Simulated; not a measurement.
# NC2H8O, PBE: a self-consistent calculation at fixed positions

Program: an electronic-structure code (development build), plane waves with its own PAW datasets. The system is an isolated atom, molecule or cluster in a periodic box.

## Input

Lengths are in Å, energies in eV and positions fractional. Keys for the starting density, mixing and convergence are left out.

```yaml
crystal:
  lattice:
    - [11.214159, 0.0, 0.0]
    - [0.0, 11.214159, 0.0]
    - [0.0, 0.0, 11.214159]
  atoms:
    - { symbol: "N", position: [0.5, 0.5, 0.5] }
    - { symbol: C, position: [0.623697351, 0.5, 0.550816951] }
    - { symbol: H, position: [0.618500415, 0.5, 0.647876473] }
    - { symbol: H, position: [0.670799957, 0.420539068, 0.520570239] }
    - { symbol: H, position: [0.670799957, 0.579460932, 0.520570239] }
    - { symbol: C, position: [0.438151324, 0.607125048, 0.550816951] }
    - { symbol: H, position: [0.440749792, 0.60262437, 0.647876473] }
    - { symbol: H, position: [0.483415208, 0.687647568, 0.520570239] }
    - { symbol: H, position: [0.345784836, 0.608186635, 0.520570239] }
    - { symbol: O, position: [0.441246719, 0.398236331, 0.548273672] }
    - { symbol: H, position: [0.430391596, 0.379434707, 0.632002603] }
    - { symbol: H, position: [0.404096266, 0.33388986, 0.503987735] }
kpoints:
  mp_grid: { grid: [1, 1, 1], shift: [0.0, 0.0, 0.0] }
magnetization:
  spin_polarized: true
scf:
  occupations: { method: gaussian, width: 0.0112 }
hamiltonian:
  pseudopotentials: { kind: paw }
  xc: pbe
basis:
  ecutwfc: 420
```

## Result

- Free energy: -1576.2048 eV per cell, -131.3504 eV per atom (its zero depends on the PAW datasets)
- Energy extrapolated to zero smearing: -1576.2048 eV per cell
- Valence electrons: 27
- k-points at the start of the run: 1
- Spin: collinear
- Total spin moment of the cell: about 1.0 μB

Electrons near each atom are the smooth valence density's integral over a sphere (radii in Å: N 1.02, C 1.06, H 0.66, O 0.95). The spheres may overlap, only waves up to 11 Å⁻¹ are summed, and the values aren't ionic charges. The spin moments are the program's own, from other spheres that don't overlap.

| Atom | Electrons | Spin moment, μB |
|---|---|---|
| N 1 | 5.39 | 0.10 |
| C 2 | 4.66 | 0.00 |
| H 3 | 0.88 | 0.00 |
| H 4 | 0.88 | 0.00 |
| H 5 | 0.87 | 0.01 |
| C 6 | 4.66 | 0.00 |
| H 7 | 0.88 | 0.00 |
| H 8 | 0.87 | 0.01 |
| H 9 | 0.88 | 0.00 |
| O 10 | 6.15 | 0.04 |
| H 11 | 1.03 | 0.02 |
| H 12 | 1.02 | 0.02 |

Long-wave Fourier components of the smooth valence density, as its integral over the cell times exp(-iG·r), in electrons:

| h k l | d, Å | Re | Im |
|---|---|---|---|
| 0 0 1 | 11.214 | -24.2 | 6.88 |
| 0 1 0 | 11.214 | -22.0 | -0.67 |
| 1 0 0 | 11.214 | -22.2 | -0.84 |
| 0 1 1 | 7.930 | 20.0 | -4.93 |
| 0 1 -1 | 7.930 | 19.6 | 6.08 |
| 1 0 1 | 7.930 | 20.3 | -4.85 |
| 1 0 -1 | 7.930 | 19.7 | 6.31 |
| 1 1 0 | 7.930 | 17.7 | 0.14 |
| 1 -1 0 | 7.930 | 18.5 | -1.08 |
| 1 1 1 | 6.474 | -16.0 | 4.14 |
| 1 1 -1 | 6.474 | -16.0 | -4.47 |
| 1 -1 1 | 6.474 | -16.3 | 5.48 |
| 1 -1 -1 | 6.474 | -17.0 | -3.56 |
| 0 0 2 | 5.607 | 17.9 | -10.5 |

This state isn't known to be the ground state.
